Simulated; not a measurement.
# Sr2Se2Cu2Pb2, r2SCAN: a self-consistent calculation at fixed positions

Program: an electronic-structure code (development build), plane waves with its own PAW datasets. The cell is a known structure type with other elements put in, then strained and with its atoms displaced. It was generated, and needn't be a real material.

## Input

Lengths are in Å, energies in eV and positions fractional. Keys for the starting density, mixing and convergence are left out.

```yaml
crystal:
  lattice:
    - [4.578856, -0.072553, -0.062994]
    - [-0.072553, 4.344808, 0.083817]
    - [-0.137884, 0.183461, 9.270666]
  atoms:
    - { symbol: Sr, position: [0.232682, 0.26727, 0.17683] }
    - { symbol: Sr, position: [0.743634, 0.768785, 0.827924] }
    - { symbol: Se, position: [0.240143, 0.259648, 0.647668] }
    - { symbol: Se, position: [0.734127, 0.732752, 0.329772] }
    - { symbol: Cu, position: [0.217787, 0.751921, 0.001282] }
    - { symbol: Cu, position: [0.748872, 0.260385, 0.002742] }
    - { symbol: Pb, position: [0.285297, 0.785269, 0.488409] }
    - { symbol: Pb, position: [0.718333, 0.282859, 0.496849] }
kpoints:
  mp_grid: { grid: [4, 4, 2], shift: [0.0, 0.5, 0.0] }
magnetization:
  spin_polarized: false
scf:
  occupations: { method: fermi_dirac, width: 0.0236 }
  lower_state_search: "off"
hamiltonian:
  pseudopotentials: { kind: paw }
  xc: r2scan
basis:
  ecutwfc: 500
```

## Result

- Free energy: -55166.6299 eV per cell, -6895.8287 eV per atom (its zero depends on the PAW datasets)
- Energy extrapolated to zero smearing: -55166.6273 eV per cell
- Valence electrons: 118
- k-points at the start of the run: 16
- Spin: not polarised

Electrons near each atom are the smooth valence density's integral over a sphere (radii in Å: Sr 1.40, Se 1.40, Cu 1.40, Pb 1.40). The spheres may overlap, only waves up to 11 Å⁻¹ are summed, and the values aren't ionic charges.

| Atom | Electrons |
|---|---|
| Sr 1 | 8.18 |
| Sr 2 | 8.16 |
| Se 3 | 15.27 |
| Se 4 | 15.33 |
| Cu 5 | 18.47 |
| Cu 6 | 18.47 |
| Pb 7 | 12.36 |
| Pb 8 | 12.38 |

Long-wave Fourier components of the smooth valence density, as its integral over the cell times exp(-iG·r), in electrons:

| h k l | d, Å | Re | Im |
|---|---|---|---|
| 0 0 1 | 9.263 | 2.83 | -2.95 |
| 0 0 2 | 4.631 | 35.7 | -0.29 |
| 1 0 0 | 4.576 | -1.12 | 0.41 |
| 0 1 0 | 4.341 | -2.89 | -0.03 |
| 1 0 -1 | 4.148 | -2.50 | 0.87 |
| 1 0 1 | 4.058 | 17.7 | 3.05 |
| 0 1 1 | 3.990 | 11.0 | 3.47 |
| 0 1 -1 | 3.874 | -10.7 | 0.06 |
| 1 0 -2 | 3.301 | 27.7 | 0.35 |
| 0 1 2 | 3.230 | -29.5 | -1.94 |
| 1 0 2 | 3.211 | -27.6 | -4.82 |
| 1 -1 0 | 3.200 | -12.6 | -4.29 |
| 0 1 -2 | 3.108 | 29.1 | -3.43 |
| 1 1 0 | 3.100 | 12.4 | -3.40 |

This state isn't known to be the ground state.
